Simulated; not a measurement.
# In2N2H8, r2SCAN: a self-consistent calculation at fixed positions

Program: an electronic-structure code (development build), plane waves with its own PAW datasets. The cell is a known structure type with other elements put in, at an estimated volume. It was generated, and needn't be a real material.

## Input

Lengths are in Å, energies in eV and positions fractional. Keys for the starting density, mixing and convergence are left out.

```yaml
crystal:
  lattice:
    - [5.190211, 0.0, 0.0]
    - [0.0, 5.190211, 0.0]
    - [0.0, 0.0, 3.633148]
  atoms:
    - { symbol: In, position: [0.0, 0.5, 0.524] }
    - { symbol: In, position: [0.5, 0.0, 0.476] }
    - { symbol: "N", position: [0.0, 0.0, 0.0] }
    - { symbol: "N", position: [0.5, 0.5, 0.0] }
    - { symbol: H, position: [0.0, 0.149, 0.149] }
    - { symbol: H, position: [0.351, 0.5, 0.149] }
    - { symbol: H, position: [0.0, 0.851, 0.149] }
    - { symbol: H, position: [0.649, 0.5, 0.149] }
    - { symbol: H, position: [0.5, 0.351, 0.851] }
    - { symbol: H, position: [0.851, 0.0, 0.851] }
    - { symbol: H, position: [0.5, 0.649, 0.851] }
    - { symbol: H, position: [0.149, 0.0, 0.851] }
kpoints:
  mp_grid: { grid: [4, 4, 5], shift: [0.5, 0.5, 0.5] }
magnetization:
  spin_polarized: false
scf:
  occupations: { method: cold, width: 0.0378 }
  lower_state_search: "off"
hamiltonian:
  pseudopotentials: { kind: paw }
  xc: r2scan
basis:
  ecutwfc: 500
```

## Result

- Free energy: -12115.8460 eV per cell, -1009.6538 eV per atom (its zero depends on the PAW datasets)
- Energy extrapolated to zero smearing: -12115.8456 eV per cell
- Valence electrons: 44
- k-points at the start of the run: 9
- Spin: not polarised

Electrons near each atom are the smooth valence density's integral over a sphere (radii in Å: In 1.40, N 1.02, H 0.66). The spheres may overlap, only waves up to 11 Å⁻¹ are summed, and the values aren't ionic charges.

| Atom | Electrons |
|---|---|
| In 1 | 11.55 |
| In 2 | 11.55 |
| N 3 | 6.03 |
| N 4 | 6.03 |
| H 5 | 1.12 |
| H 6 | 1.12 |
| H 7 | 1.12 |
| H 8 | 1.12 |
| H 9 | 1.12 |
| H 10 | 1.12 |
| H 11 | 1.12 |
| H 12 | 1.12 |

Long-wave Fourier components of the smooth valence density, as its integral over the cell times exp(-iG·r), in electrons:

| h k l | d, Å | Re | Im |
|---|---|---|---|
| 1 1 0 | 3.670 | -6.90 | 0.00 |
| 1 -1 0 | 3.670 | -6.90 | 0.00 |
| 0 0 1 | 3.633 | -6.69 | 0.00 |
| 0 1 1 | 2.976 | 0.00 | -1.47 |
| 0 1 -1 | 2.976 | 0.00 | 1.47 |
| 1 0 1 | 2.976 | 0.00 | 1.47 |
| 1 0 -1 | 2.976 | 0.00 | -1.47 |
| 0 2 0 | 2.595 | 20.7 | 0.00 |
| 2 0 0 | 2.595 | 20.7 | 0.00 |
| 1 1 1 | 2.582 | 20.4 | 0.00 |
| 1 1 -1 | 2.582 | 20.4 | 0.00 |
| 1 -1 1 | 2.582 | 20.4 | 0.00 |
| 1 -1 -1 | 2.582 | 20.4 | 0.00 |
| 0 2 1 | 2.112 | -4.33 | 0.00 |

This state isn't known to be the ground state.
